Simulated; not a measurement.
# Na2F2, PBE with spin-orbit coupling: a self-consistent calculation at fixed positions

Program: an electronic-structure code (development build), plane waves with its own PAW datasets. The cell is strained, with displaced atoms. It was generated, and needn't be a real material.

## Input

Lengths are in Å, energies in eV and positions fractional. Keys for the starting density, mixing and convergence are left out.

```yaml
crystal:
  lattice:
    - [-4.541898, 2.311325, 2.236293]
    - [2.299639, -0.022802, 2.316476]
    - [2.275932, 2.320387, 0.000905]
  atoms:
    - { symbol: Na, position: [0.988289, 0.986816, 0.968627] }
    - { symbol: Na, position: [0.498538, 0.499747, 0.492667] }
    - { symbol: F, position: [0.250106, 0.743665, 0.729669] }
    - { symbol: F, position: [0.74873, 0.239448, 0.264317] }
kpoints:
  mp_grid: { grid: [4, 6, 6], shift: [0.5, 0.0, 0.5] }
magnetization:
  noncollinear: true
  spin_orbit: true
scf:
  occupations: { method: fermi_dirac, width: 0.0971 }
hamiltonian:
  pseudopotentials: { kind: paw_fr }
  xc: pbe
basis:
  ecutwfc: 420
```

## Result

- Free energy: -4594.8456 eV per cell, -1148.7114 eV per atom (its zero depends on the PAW datasets)
- Energy extrapolated to zero smearing: -4594.8456 eV per cell
- Valence electrons: 32
- k-points at the start of the run: 72
- Spin: spinor wavefunctions, with every site's spin moment under 0.01 μB

Electrons near each atom are the smooth valence density's integral over a sphere (radii in Å: Na 1.40, F 0.96). The spheres may overlap, only waves up to 11 Å⁻¹ are summed, and the values aren't ionic charges.

| Atom | Electrons |
|---|---|
| Na 1 | 8.49 |
| Na 2 | 8.50 |
| F 3 | 6.73 |
| F 4 | 6.73 |

Long-wave Fourier components of the smooth valence density, as its integral over the cell times exp(-iG·r), in electrons:

| h k l | d, Å | Re | Im |
|---|---|---|---|
| 1 0 0 | 5.255 | -0.08 | 0.49 |
| 0 0 1 | 2.800 | -1.29 | 0.95 |
| 0 1 0 | 2.797 | 0.12 | 0.53 |
| 1 -1 -1 | 2.762 | 0.93 | -1.15 |
| 1 -1 0 | 2.688 | 2.32 | 0.51 |
| 0 1 1 | 2.654 | 2.15 | 1.31 |
| 1 0 -1 | 2.651 | 2.34 | -0.86 |
| 2 0 0 | 2.627 | 2.28 | 0.97 |
| 1 0 1 | 2.324 | 20.9 | 2.11 |
| 1 1 0 | 2.296 | 20.9 | 1.50 |
| 2 -1 -1 | 2.279 | 20.7 | -1.53 |
| 2 -1 0 | 2.126 | -0.05 | 0.26 |
| 1 1 1 | 2.106 | -1.10 | 1.55 |
| 2 0 -1 | 2.088 | 0.98 | -0.14 |

This state isn't known to be the ground state.
